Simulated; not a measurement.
# Mo2Hg3Br8S2, a composed functional: a self-consistent calculation at fixed positions

Program: an electronic-structure code (development build), plane waves with its own PAW datasets. The cell is a known structure type with other elements put in, then strained and with its atoms displaced. It was generated, and needn't be a real material.

## Input

Lengths are in Å, energies in eV and positions fractional. Keys for the starting density, mixing and convergence are left out.

```yaml
crystal:
  lattice:
    - [0.072877, 7.581917, 0.046073]
    - [6.523118, -3.727108, -0.007156]
    - [4.19019, -0.010668, -8.339114]
  atoms:
    - { symbol: Mo, position: [0.120416, 0.245057, 0.585006] }
    - { symbol: Mo, position: [0.881825, 0.743427, 0.428581] }
    - { symbol: Hg, position: [0.505232, 0.516192, 0.98793] }
    - { symbol: Hg, position: [0.007019, 0.508263, 0.995263] }
    - { symbol: Hg, position: [0.501828, 0.018634, 0.992576] }
    - { symbol: Br, position: [0.742116, 0.98491, 0.496493] }
    - { symbol: Br, position: [0.221681, 0.994219, 0.50169] }
    - { symbol: Br, position: [0.465872, 0.391934, 0.711361] }
    - { symbol: Br, position: [0.062472, 0.607048, 0.271998] }
    - { symbol: Br, position: [0.544963, 0.630495, 0.285909] }
    - { symbol: Br, position: [0.931006, 0.382942, 0.717483] }
    - { symbol: Br, position: [0.96279, 0.930646, 0.845733] }
    - { symbol: Br, position: [0.068634, 0.110361, 0.129035] }
    - { symbol: S, position: [0.614228, 0.227507, 0.129877] }
    - { symbol: S, position: [0.363419, 0.737179, 0.878363] }
kpoints:
  mp_grid: { grid: [3, 3, 2], shift: [0.0, 0.5, 0.0] }
magnetization:
  spin_polarized: false
scf:
  occupations: { method: fermi_dirac, width: 0.0205 }
  lower_state_search: "off"
hamiltonian:
  pseudopotentials: { kind: paw }
  xc: { exchange: { pbe: 0.36, rpbe: 0.64 }, correlation: pbe }
basis:
  ecutwfc: 420
```

## Result

- Free energy: -75496.5103 eV per cell, -5033.1007 eV per atom (its zero depends on the PAW datasets)
- Energy extrapolated to zero smearing: -75496.4878 eV per cell
- Valence electrons: 156
- k-points at the start of the run: 10
- Spin: not polarised

Electrons near each atom are the smooth valence density's integral over a sphere (radii in Å: Mo 1.40, Hg 1.40, Br 1.40, S 1.32). The spheres may overlap, only waves up to 11 Å⁻¹ are summed, and the values aren't ionic charges.

| Atom | Electrons |
|---|---|
| Mo 1 | 12.28 |
| Mo 2 | 12.12 |
| Hg 3 | 18.59 |
| Hg 4 | 18.58 |
| Hg 5 | 18.63 |
| Br 6 | 6.01 |
| Br 7 | 6.06 |
| Br 8 | 6.03 |
| Br 9 | 6.04 |
| Br 10 | 6.02 |
| Br 11 | 6.05 |
| Br 12 | 6.16 |
| Br 13 | 6.06 |
| S 14 | 5.33 |
| S 15 | 5.44 |

Long-wave Fourier components of the smooth valence density, as its integral over the cell times exp(-iG·r), in electrons:

| h k l | d, Å | Re | Im |
|---|---|---|---|
| 0 0 1 | 8.349 | 31.2 | 3.98 |
| 1 0 0 | 6.434 | 3.68 | -1.00 |
| 0 1 1 | 6.306 | -5.03 | -1.98 |
| 1 -1 0 | 6.302 | 2.57 | -0.26 |
| 0 1 0 | 5.867 | -13.3 | 0.47 |
| 1 0 1 | 5.797 | -22.3 | -1.88 |
| 1 -1 -1 | 5.772 | -22.2 | -1.45 |
| 1 0 -1 | 4.601 | -35.1 | -1.63 |
| 1 -1 1 | 4.516 | -35.6 | 2.34 |
| 0 1 2 | 4.475 | -30.5 | -0.21 |
| 0 0 2 | 4.174 | 47.2 | 2.74 |
| 0 1 -1 | 4.028 | -27.8 | -0.43 |
| 1 -1 -2 | 3.967 | -15.0 | -0.83 |
| 1 0 2 | 3.951 | -16.5 | -3.23 |

This state isn't known to be the ground state.
